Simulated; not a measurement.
# P4Sm2, a composed functional: a self-consistent calculation at fixed positions

Program: an electronic-structure code (development build), plane waves with its own PAW datasets. The cell is a known structure type with other elements put in, at an estimated volume. It was generated, and needn't be a real material.

## Input

Lengths are in Å, energies in eV and positions fractional. Keys for the starting density, mixing and convergence are left out.

```yaml
crystal:
  lattice:
    - [0.0, 4.190299, 0.0]
    - [4.190299, 0.0, 0.0]
    - [2.095149, 2.095149, -6.910782]
  atoms:
    - { symbol: P, position: [0.416, 0.416, 0.168] }
    - { symbol: P, position: [0.166, 0.666, 0.668] }
    - { symbol: P, position: [0.334, 0.834, 0.332] }
    - { symbol: P, position: [0.584, 0.584, 0.832] }
    - { symbol: Sm, position: [0.0, 0.0, 0.0] }
    - { symbol: Sm, position: [0.75, 0.25, 0.5] }
kpoints:
  mp_grid: { grid: [5, 5, 3], shift: [0.5, 0.5, 0.0] }
magnetization:
  spin_polarized: false
scf:
  occupations: { method: fermi_dirac }
  lower_state_search: standard
hamiltonian:
  pseudopotentials: { kind: paw }
  xc: { exchange: r2scan, correlation: pbesol }
basis:
  ecutwfc: 500
```

## Result

- Free energy: -19579.9969 eV per cell, -3263.3328 eV per atom (its zero depends on the PAW datasets)
- Energy extrapolated to zero smearing: -19579.8886 eV per cell
- Valence electrons: 52
- k-points at the start of the run: 24
- Spin: not polarised

Electrons near each atom are the smooth valence density's integral over a sphere (radii in Å: P 1.39, Sm 1.40). The spheres may overlap, only waves up to 11 Å⁻¹ are summed, and the values aren't ionic charges.

| Atom | Electrons |
|---|---|
| P 1 | 4.74 |
| P 2 | 4.74 |
| P 3 | 4.74 |
| P 4 | 4.74 |
| Sm 5 | 13.70 |
| Sm 6 | 13.70 |

Long-wave Fourier components of the smooth valence density, as its integral over the cell times exp(-iG·r), in electrons:

| h k l | d, Å | Re | Im |
|---|---|---|---|
| 0 1 0 | 4.010 | 6.05 | -6.05 |
| 0 1 1 | 4.010 | 6.03 | 6.03 |
| 1 0 0 | 4.010 | 6.05 | 6.05 |
| 1 0 1 | 4.010 | 6.03 | -6.03 |
| 0 0 2 | 3.455 | 14.8 | 0.00 |
| 0 1 2 | 3.100 | 8.96 | -8.96 |
| 0 1 -1 | 3.100 | 8.94 | 8.94 |
| 1 0 2 | 3.100 | 8.96 | 8.96 |
| 1 0 -1 | 3.100 | 8.94 | -8.94 |
| 1 -1 0 | 2.963 | 0.00 | 0.02 |
| 1 1 0 | 2.723 | 18.5 | 0.00 |
| 1 1 2 | 2.723 | 18.4 | 0.00 |
| 1 -1 1 | 2.723 | 18.4 | 0.00 |
| 1 -1 -1 | 2.723 | 18.4 | 0.00 |

This state isn't known to be the ground state.
